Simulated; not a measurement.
# Al2Ag2Te4, a composed functional: a self-consistent calculation at fixed positions

Program: an electronic-structure code (development build), plane waves with its own PAW datasets. The cell is strained, with displaced atoms. It was generated, and needn't be a real material.

## Input

Lengths are in Å, energies in eV and positions fractional. Keys for the starting density, mixing and convergence are left out.

```yaml
crystal:
  lattice:
    - [0.023687, 6.253094, 0.104188]
    - [6.382012, 0.023687, 0.012187]
    - [3.1914, 3.040508, -5.911125]
  atoms:
    - { symbol: Al, position: [0.486517, 0.4862, 0.006551] }
    - { symbol: Al, position: [0.253506, 0.758728, 0.489748] }
    - { symbol: Ag, position: [0.995462, 0.998346, 0.004625] }
    - { symbol: Ag, position: [0.760108, 0.264995, 0.488197] }
    - { symbol: Te, position: [0.366598, 0.376487, 0.75704] }
    - { symbol: Te, position: [0.601574, 0.11021, 0.257761] }
    - { symbol: Te, position: [0.866197, 0.864977, 0.746894] }
    - { symbol: Te, position: [0.12868, 0.617803, 0.255902] }
kpoints:
  mp_grid: { grid: [3, 3, 3], shift: [0.0, 0.5, 0.0] }
magnetization:
  spin_polarized: false
scf:
  occupations: { method: fermi_dirac, width: 0.0432 }
  lower_state_search: "off"
hamiltonian:
  pseudopotentials: { kind: paw }
  xc: { exchange: pbe, correlation: lyp }
basis:
  ecutwfc: 420
```

## Result

- Free energy: -44158.0792 eV per cell, -5519.7599 eV per atom (its zero depends on the PAW datasets)
- Energy extrapolated to zero smearing: -44158.0792 eV per cell
- Valence electrons: 108
- k-points at the start of the run: 14
- Spin: not polarised

Electrons near each atom are the smooth valence density's integral over a sphere (radii in Å: Al 1.40, Ag 1.40, Te 1.40). The spheres may overlap, only waves up to 11 Å⁻¹ are summed, and the values aren't ionic charges.

| Atom | Electrons |
|---|---|
| Al 1 | 2.05 |
| Al 2 | 2.09 |
| Ag 3 | 18.13 |
| Ag 4 | 18.15 |
| Te 5 | 14.25 |
| Te 6 | 14.28 |
| Te 7 | 14.21 |
| Te 8 | 14.28 |

Long-wave Fourier components of the smooth valence density, as the integral over the cell of the density times exp(-iG·r), in electrons:

| h k l | d, Å | Re | Im |
|---|---|---|---|
| 0 0 1 | 5.967 | -0.79 | -1.90 |
| 0 1 0 | 5.636 | 13.2 | -13.7 |
| 0 1 1 | 5.619 | 14.4 | 12.9 |
| 1 0 0 | 5.614 | 14.4 | 13.5 |
| 1 0 1 | 5.463 | 12.8 | -14.1 |
| 1 1 1 | 4.482 | -0.07 | 2.13 |
| 1 -1 0 | 4.449 | 0.03 | 0.59 |
| 1 1 0 | 3.630 | 25.4 | 41.7 |
| 1 -1 -1 | 3.603 | 31.7 | -43.2 |
| 1 1 2 | 3.539 | 31.9 | -42.9 |
| 1 -1 1 | 3.531 | 30.4 | 44.1 |
| 1 0 -1 | 3.407 | 12.3 | -13.9 |
| 0 1 -1 | 3.381 | 14.8 | 13.7 |
| 0 1 2 | 3.370 | 14.9 | -15.3 |

This state isn't known to be the ground state.
